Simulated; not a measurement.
# Mn4Sm4Li4, r2SCAN: a self-consistent calculation at fixed positions

Program: an electronic-structure code (development build), plane waves with its own PAW datasets. The cell is a known structure type with other elements put in, at an estimated volume. It was generated, and needn't be a real material.

## Input

Lengths are in Å, energies in eV and positions fractional. Keys for the starting density, mixing and convergence are left out.

```yaml
crystal:
  lattice:
    - [4.48250096, 4.48250096, 0.0]
    - [0.0, 4.48250096, 6.46074446]
    - [4.48250096, 0.0, 6.46074446]
  atoms:
    - { symbol: Mn, position: [0.0, 0.0, 0.0], spin: 4.5 }
    - { symbol: Mn, position: [0.5, 0.5, 0.5], spin: 4.5 }
    - { symbol: Mn, position: [0.0, 0.5, 0.5], spin: 4.5 }
    - { symbol: Mn, position: [0.5, 0.0, 0.0], spin: 4.5 }
    - { symbol: Sm, position: [0.3681, 0.1319, 0.6319], spin: 5.0 }
    - { symbol: Sm, position: [0.8681, 0.6319, 0.1319], spin: 5.0 }
    - { symbol: Sm, position: [0.1319, 0.8681, 0.3681], spin: 5.0 }
    - { symbol: Sm, position: [0.6319, 0.3681, 0.8681], spin: 5.0 }
    - { symbol: Li, position: [0.25, 0.75, 0.75] }
    - { symbol: Li, position: [0.75, 0.25, 0.25] }
    - { symbol: Li, position: [0.25, 0.25, 0.25] }
    - { symbol: Li, position: [0.75, 0.75, 0.75] }
kpoints:
  mp_grid: { grid: [3, 3, 3], shift: [0.0, 0.5, 0.5] }
magnetization:
  spin_polarized: true
scf:
  occupations: { method: fermi_dirac }
hamiltonian:
  pseudopotentials: { kind: paw }
  xc: r2scan
basis:
  ecutwfc: 500
```

## Result

- Free energy: -49458.8239 eV per cell, -4121.5687 eV per atom (its zero depends on the PAW datasets)
- Energy extrapolated to zero smearing: -49458.6063 eV per cell
- Valence electrons: 136
- k-points at the start of the run: 14 (the crystal's symmetry wasn't imposed)
- Spin: collinear
- Total spin moment of the cell: about 14.0 μB

Electrons near each atom are the smooth valence density's integral over a sphere (radii in Å: Mn 1.40, Sm 1.40, Li 1.40). The spheres may overlap, only waves up to 11 Å⁻¹ are summed, and the values aren't ionic charges. The spin moments are the program's own, from other spheres that don't overlap.

| Atom | Electrons | Spin moment, μB |
|---|---|---|
| Mn 1 | 14.27 | -3.53 |
| Mn 2 | 14.27 | -3.53 |
| Mn 3 | 14.27 | -3.53 |
| Mn 4 | 14.27 | -3.53 |
| Sm 5 | 14.04 | 5.73 |
| Sm 6 | 14.04 | 5.73 |
| Sm 7 | 14.04 | 5.73 |
| Sm 8 | 14.04 | 5.73 |
| Li 9 | 2.76 | 0.34 |
| Li 10 | 2.76 | 0.34 |
| Li 11 | 2.76 | 0.34 |
| Li 12 | 2.76 | 0.34 |

Long-wave Fourier components of the smooth valence density, as its integral over the cell times exp(-iG·r), in electrons:

| h k l | d, Å | Re | Im |
|---|---|---|---|
| 0 1 1 | 6.461 | 49.4 | 0.00 |
| 1 0 -1 | 3.683 | 0.00 | 41.0 |
| 1 1 2 | 3.683 | 0.00 | 41.0 |
| 1 2 1 | 3.683 | 0.00 | -41.0 |
| 1 -1 0 | 3.683 | 0.00 | -41.0 |
| 0 2 2 | 3.230 | 13.8 | 0.00 |
| 0 1 -1 | 3.170 | 13.4 | 0.00 |
| 2 1 1 | 3.170 | 13.4 | 0.00 |
| 0 0 2 | 2.846 | 30.1 | 0.00 |
| 0 2 0 | 2.846 | 30.1 | 0.00 |
| 2 0 0 | 2.846 | 30.1 | 0.00 |
| 2 2 2 | 2.846 | 30.1 | 0.00 |
| 1 2 3 | 2.621 | 0.00 | 5.20 |
| 1 3 2 | 2.621 | 0.00 | -5.20 |

This state isn't known to be the ground state. An open f shell has many self-consistent states, and a run often ends in a higher one.
